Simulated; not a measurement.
# Cd2C2O6, r2SCAN: a self-consistent calculation at fixed positions

Program: an electronic-structure code (development build), plane waves with its own PAW datasets. The cell is strained, with displaced atoms. It was generated, and needn't be a real material.

## Input

Lengths are in Å, energies in eV and positions fractional. Keys for the starting density, mixing and convergence are left out.

```yaml
crystal:
  lattice:
    - [2.001049, -4.455382, 0.007716]
    - [2.049148, -1.770248, -4.027573]
    - [4.139279, 1.768313, 3.954893]
  atoms:
    - { symbol: Cd, position: [0.993926, 0.003448, 0.992179] }
    - { symbol: Cd, position: [0.541387, 0.981909, 0.488462] }
    - { symbol: C, position: [0.739377, 0.493034, 0.774052] }
    - { symbol: C, position: [0.249623, 0.467865, 0.260131] }
    - { symbol: O, position: [0.271169, 0.488782, 0.737014] }
    - { symbol: O, position: [0.266306, 0.980405, 0.725951] }
    - { symbol: O, position: [0.736191, 0.005304, 0.746621] }
    - { symbol: O, position: [0.759389, 0.494723, 0.265335] }
    - { symbol: O, position: [0.747264, 0.013964, 0.259552] }
    - { symbol: O, position: [0.243652, 0.002021, 0.253015] }
kpoints:
  mp_grid: { grid: [5, 5, 4], shift: [0.0, 0.0, 0.0] }
magnetization:
  spin_polarized: false
scf:
  occupations: { method: tetrahedron }
  lower_state_search: "off"
hamiltonian:
  pseudopotentials: { kind: paw }
  xc: r2scan
basis:
  ecutwfc: 500
```

## Result

- Free energy: -20415.2930 eV per cell, -2041.5293 eV per atom (its zero depends on the PAW datasets)
- Valence electrons: 84
- k-points at the start of the run: 51
- Spin: not polarised

Electrons near each atom are the smooth valence density's integral over a sphere (radii in Å: Cd 1.40, C 1.06, O 0.95). The spheres may overlap, only waves up to 11 Å⁻¹ are summed, and the values aren't ionic charges.

| Atom | Electrons |
|---|---|
| Cd 1 | 19.69 |
| Cd 2 | 20.38 |
| C 3 | 2.72 |
| C 4 | 2.72 |
| O 5 | 5.51 |
| O 6 | 5.57 |
| O 7 | 5.67 |
| O 8 | 5.58 |
| O 9 | 5.70 |
| O 10 | 5.52 |

Long-wave Fourier components of the smooth valence density, as its integral over the cell times exp(-iG·r), in electrons:

| h k l | d, Å | Re | Im |
|---|---|---|---|
| 0 0 1 | 5.409 | -2.03 | -0.47 |
| 1 1 0 | 4.119 | 0.50 | 2.48 |
| 1 0 0 | 4.087 | -0.83 | 4.67 |
| 0 1 -1 | 4.016 | 0.60 | -1.66 |
| 0 1 0 | 3.784 | 35.2 | 0.24 |
| 1 0 1 | 3.734 | 34.7 | -2.72 |
| 1 1 -1 | 3.691 | 34.6 | -4.28 |
| 1 1 1 | 2.977 | 21.3 | 0.34 |
| 1 0 -1 | 2.932 | 20.7 | -1.82 |
| 0 1 -2 | 2.857 | 20.4 | 0.66 |
| 0 0 2 | 2.704 | -2.89 | 3.14 |
| 0 1 1 | 2.617 | -1.00 | -1.93 |
| 1 0 2 | 2.565 | -1.94 | 3.03 |
| 1 1 -2 | 2.530 | -0.03 | 2.19 |

This state isn't known to be the ground state.
